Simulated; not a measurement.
# Mg4Ni4Ge4, a composed functional: a self-consistent calculation at fixed positions

Program: an electronic-structure code (development build), plane waves with its own PAW datasets. The cell is a slab in vacuum. It was generated, and needn't be a real material.

## Input

Lengths are in Å, energies in eV and positions fractional. Keys for the starting density, mixing and convergence are left out.

```yaml
crystal:
  lattice:
    - [6.849227, 0.0, 0.0]
    - [-0.172875, -6.75374, 0.0]
    - [0.0, 0.0, 14.68997]
  atoms:
    - { symbol: Mg, position: [0.36789, 0.008263, 0.056044] }
    - { symbol: Mg, position: [0.832717, 0.499168, 0.202336] }
    - { symbol: Mg, position: [0.209463, 0.546745, 0.068999] }
    - { symbol: Mg, position: [0.739547, 0.004397, 0.211878] }
    - { symbol: Ni, position: [0.563172, 0.316366, 0.068898] }
    - { symbol: Ni, position: [0.044014, 0.118453, 0.20882] }
    - { symbol: Ni, position: [0.926645, 0.8476, 0.067373] }
    - { symbol: Ni, position: [0.46006, 0.69425, 0.222084] }
    - { symbol: Ge, position: [0.904968, 0.238217, 0.050358] }
    - { symbol: Ge, position: [0.367473, 0.288818, 0.226987] }
    - { symbol: Ge, position: [0.654432, 0.705572, 0.063072] }
    - { symbol: Ge, position: [0.157483, 0.765257, 0.229123] }
kpoints:
  mp_grid: { grid: [3, 3, 1], shift: [0.5, 0.5, 0.0] }
magnetization:
  spin_polarized: false
scf:
  occupations: { method: fermi_dirac, width: 0.0253 }
  lower_state_search: "off"
hamiltonian:
  pseudopotentials: { kind: paw }
  xc: { exchange: r2scan, correlation: pbesol }
basis:
  ecutwfc: 500
```

## Result

- Free energy: -48337.4803 eV per cell, -4028.1234 eV per atom (its zero depends on the PAW datasets)
- Energy extrapolated to zero smearing: -48337.4710 eV per cell
- Valence electrons: 168
- k-points at the start of the run: 5
- Spin: not polarised

Electrons near each atom are the smooth valence density's integral over a sphere (radii in Å: Mg 1.40, Ni 1.38, Ge 1.40). The spheres may overlap, only waves up to 11 Å⁻¹ are summed, and the values aren't ionic charges.

| Atom | Electrons |
|---|---|
| Mg 1 | 8.76 |
| Mg 2 | 8.76 |
| Mg 3 | 8.73 |
| Mg 4 | 8.98 |
| Ni 5 | 17.44 |
| Ni 6 | 17.54 |
| Ni 7 | 17.63 |
| Ni 8 | 17.53 |
| Ge 9 | 12.77 |
| Ge 10 | 12.63 |
| Ge 11 | 13.09 |
| Ge 12 | 12.99 |

Long-wave Fourier components of the smooth valence density, as the integral over the cell of the density times exp(-iG·r), in electrons:

| h k l | d, Å | Re | Im |
|---|---|---|---|
| 0 0 1 | 14.690 | 92.7 | -112 |
| 0 0 2 | 7.345 | -16.7 | -86.6 |
| 1 0 0 | 6.847 | 1.35 | 4.34 |
| 0 1 0 | 6.754 | 5.46 | 4.54 |
| 1 0 1 | 6.206 | -4.65 | 14.2 |
| 1 0 -1 | 6.206 | 7.74 | 15.8 |
| 0 1 1 | 6.136 | 7.76 | -4.80 |
| 0 1 -1 | 6.136 | -3.26 | 3.50 |
| 1 0 2 | 5.008 | 10.0 | 21.2 |
| 1 0 -2 | 5.008 | -10.6 | 25.8 |
| 0 1 2 | 4.971 | -1.67 | -8.07 |
| 0 1 -2 | 4.971 | -3.32 | -4.05 |
| 0 0 3 | 4.897 | -14.5 | -8.49 |
| 1 -1 0 | 4.871 | 22.3 | 2.33 |

This state isn't known to be the ground state. Spin polarisation was switched off, and a magnetic state may lie much lower.
